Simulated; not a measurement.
# PbTiO3, a composed functional: a self-consistent calculation at fixed positions

Program: an electronic-structure code (development build), plane waves with its own PAW datasets. The cell matches entry 9011192 of the Crystallography Open Database, at 0.990 times its volume per atom.

## Input

Lengths are in Å, energies in eV and positions fractional. Keys for the starting density, mixing and convergence are left out.

```yaml
crystal:
  lattice:
    - [3.8917867, 0.0, 0.0]
    - [0.0, 3.8917867, 0.0]
    - [0.0, 0.0, 4.1419374]
  atoms:
    - { symbol: Pb, position: [0.0, 0.0, 0.0] }
    - { symbol: Ti, position: [0.5, 0.5, 0.539] }
    - { symbol: O, position: [0.5, 0.5, 0.114] }
    - { symbol: O, position: [0.5, 0.0, 0.617] }
    - { symbol: O, position: [0.0, 0.5, 0.617] }
kpoints:
  mp_grid: { grid: [5, 5, 4], shift: [0.5, 0.5, 0.0] }
magnetization:
  spin_polarized: false
scf:
  occupations: { method: fermi_dirac }
  lower_state_search: "off"
hamiltonian:
  pseudopotentials: { kind: paw }
  xc: { exchange: r2scan, correlation: pbesol }
basis:
  ecutwfc: 500
```

## Result

- Free energy: -16158.3057 eV per cell, -3231.6611 eV per atom (its zero depends on the PAW datasets)
- Energy extrapolated to zero smearing: -16158.3057 eV per cell
- Valence electrons: 44
- k-points at the start of the run: 18
- Spin: not polarised

Electrons near each atom are the smooth valence density's integral over a sphere (radii in Å: Pb 1.40, Ti 1.40, O 0.95). The spheres may overlap, only waves up to 11 Å⁻¹ are summed, and the values aren't ionic charges.

| Atom | Electrons |
|---|---|
| Pb 1 | 11.82 |
| Ti 2 | 12.02 |
| O 3 | 5.76 |
| O 4 | 5.77 |
| O 5 | 5.77 |

Long-wave Fourier components of the smooth valence density, as its integral over the cell times exp(-iG·r), in electrons:

| h k l | d, Å | Re | Im |
|---|---|---|---|
| 0 0 1 | 4.142 | -2.69 | 5.64 |
| 0 1 0 | 3.892 | -4.33 | 0.00 |
| 1 0 0 | 3.892 | -4.33 | 0.00 |
| 0 1 1 | 2.836 | 10.4 | 1.20 |
| 0 1 -1 | 2.836 | 10.4 | -1.20 |
| 1 0 1 | 2.836 | 10.4 | 1.20 |
| 1 0 -1 | 2.836 | 10.4 | -1.20 |
| 1 1 0 | 2.752 | 9.16 | 0.00 |
| 1 -1 0 | 2.752 | 9.16 | 0.00 |
| 1 1 1 | 2.292 | 8.07 | -5.95 |
| 1 1 -1 | 2.292 | 8.07 | 5.95 |
| 1 -1 1 | 2.292 | 8.07 | -5.95 |
| 1 -1 -1 | 2.292 | 8.07 | 5.95 |
| 0 0 2 | 2.071 | 10.0 | -12.0 |

This state isn't known to be the ground state.
